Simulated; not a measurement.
# AsNa3, r2SCAN: a self-consistent calculation at fixed positions

Program: an electronic-structure code (development build), plane waves with its own PAW datasets. The cell is disordered. It was generated, and needn't be a real material.

## Input

Lengths are in Å, energies in eV and positions fractional. Keys for the starting density, mixing and convergence are left out.

```yaml
crystal:
  lattice:
    - [4.335343, -0.08409, 0.66265]
    - [0.385824, 4.578034, 0.222829]
    - [-1.089074, 0.7703, 4.412558]
  atoms:
    - { symbol: As, position: [0.086541, 0.507134, 0.415259] }
    - { symbol: Na, position: [0.106572, 0.194428, 0.975988] }
    - { symbol: Na, position: [0.630997, 0.071271, 0.515253] }
    - { symbol: Na, position: [0.543262, 0.647441, 0.073309] }
kpoints:
  mp_grid: { grid: [4, 4, 4], shift: [0.0, 0.0, 0.0] }
magnetization:
  spin_polarized: false
scf:
  occupations: { method: fermi_dirac }
  lower_state_search: "off"
hamiltonian:
  pseudopotentials: { kind: paw }
  xc: r2scan
basis:
  ecutwfc: 500
```

## Result

- Free energy: -9331.1037 eV per cell, -2332.7759 eV per atom (its zero depends on the PAW datasets)
- Energy extrapolated to zero smearing: -9331.0910 eV per cell
- Valence electrons: 42
- k-points at the start of the run: 36
- Spin: not polarised

Electrons near each atom are the smooth valence density's integral over a sphere (radii in Å: As 1.40, Na 1.40). The spheres may overlap, only waves up to 11 Å⁻¹ are summed, and the values aren't ionic charges.

| Atom | Electrons |
|---|---|
| As 1 | 14.10 |
| Na 2 | 8.41 |
| Na 3 | 8.30 |
| Na 4 | 8.40 |

Long-wave Fourier components of the smooth valence density, as the integral over the cell of the density times exp(-iG·r), in electrons:

| h k l | d, Å | Re | Im |
|---|---|---|---|
| 0 0 1 | 4.497 | -4.24 | -7.97 |
| 0 1 0 | 4.495 | -7.85 | -3.79 |
| 1 0 0 | 4.350 | 4.31 | -3.63 |
| 0 1 1 | 3.556 | 5.94 | 9.69 |
| 1 0 -1 | 3.310 | -1.97 | -1.47 |
| 1 1 0 | 3.278 | -10.5 | -0.45 |
| 1 -1 0 | 2.993 | -4.01 | 14.7 |
| 1 0 1 | 2.970 | -5.07 | -4.05 |
| 0 1 -1 | 2.901 | -2.56 | -6.50 |
| 1 -1 -1 | 2.771 | 19.8 | -1.60 |
| 1 1 1 | 2.735 | 9.01 | -19.4 |
| 1 1 -1 | 2.571 | 8.05 | -23.4 |
| 1 -1 1 | 2.282 | 23.4 | 2.52 |
| 0 0 2 | 2.248 | 18.5 | 2.87 |

This state isn't known to be the ground state.
